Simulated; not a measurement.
# Te4O8, r2SCAN: a self-consistent calculation at fixed positions

Program: an electronic-structure code (development build), plane waves with its own PAW datasets. The cell matches entry 1537586 of the Crystallography Open Database, at 1.022 times its volume per atom.

## Input

Lengths are in Å, energies in eV and positions fractional. Keys for the starting density, mixing and convergence are left out.

```yaml
crystal:
  lattice:
    - [4.84755534, 0.0, 0.0]
    - [0.0, 4.84755534, 0.0]
    - [0.0, 0.0, 7.67165271]
  atoms:
    - { symbol: Te, position: [0.0279, 0.0279, 0.0] }
    - { symbol: Te, position: [0.4721, 0.5279, 0.25] }
    - { symbol: Te, position: [0.9721, 0.9721, 0.5] }
    - { symbol: Te, position: [0.5279, 0.4721, 0.75] }
    - { symbol: O, position: [0.145, 0.262, 0.187] }
    - { symbol: O, position: [0.238, 0.645, 0.437] }
    - { symbol: O, position: [0.855, 0.738, 0.687] }
    - { symbol: O, position: [0.762, 0.355, 0.937] }
    - { symbol: O, position: [0.645, 0.238, 0.563] }
    - { symbol: O, position: [0.738, 0.855, 0.313] }
    - { symbol: O, position: [0.355, 0.762, 0.063] }
    - { symbol: O, position: [0.262, 0.145, 0.813] }
kpoints:
  mp_grid: { grid: [4, 4, 3], shift: [0.0, 0.0, 0.0] }
magnetization:
  spin_polarized: false
scf:
  occupations: { method: gaussian, width: 0.2486 }
  lower_state_search: "off"
hamiltonian:
  pseudopotentials: { kind: paw }
  xc: r2scan
basis:
  ecutwfc: 500
```

## Result

- Free energy: -32519.7449 eV per cell, -2709.9787 eV per atom (its zero depends on the PAW datasets)
- Energy extrapolated to zero smearing: -32519.7449 eV per cell
- Valence electrons: 112
- k-points at the start of the run: 12
- Spin: not polarised

Electrons near each atom are the smooth valence density's integral over a sphere (radii in Å: Te 1.40, O 0.95). The spheres may overlap, only waves up to 11 Å⁻¹ are summed, and the values aren't ionic charges.

| Atom | Electrons |
|---|---|
| Te 1 | 14.36 |
| Te 2 | 14.36 |
| Te 3 | 14.36 |
| Te 4 | 14.36 |
| O 5 | 5.77 |
| O 6 | 5.77 |
| O 7 | 5.77 |
| O 8 | 5.77 |
| O 9 | 5.77 |
| O 10 | 5.77 |
| O 11 | 5.77 |
| O 12 | 5.77 |

Long-wave Fourier components of the smooth valence density, as its integral over the cell times exp(-iG·r), in electrons:

| h k l | d, Å | Re | Im |
|---|---|---|---|
| 0 1 1 | 4.098 | 8.99 | -8.99 |
| 0 1 -1 | 4.098 | -8.99 | -8.99 |
| 1 0 1 | 4.098 | -8.99 | -8.99 |
| 1 0 -1 | 4.098 | 8.99 | -8.99 |
| 1 1 0 | 3.428 | 37.4 | 0.00 |
| 1 -1 0 | 3.428 | 37.4 | 0.00 |
| 1 1 1 | 3.130 | 0.00 | -21.5 |
| 1 1 -1 | 3.130 | 0.00 | -21.5 |
| 1 -1 1 | 3.130 | 21.5 | 0.00 |
| 1 -1 -1 | 3.130 | -21.5 | 0.00 |
| 0 1 2 | 3.008 | 29.4 | 0.00 |
| 0 1 -2 | 3.008 | 29.4 | 0.00 |
| 1 0 2 | 3.008 | 29.4 | 0.00 |
| 1 0 -2 | 3.008 | 29.4 | 0.00 |

This state isn't known to be the ground state.
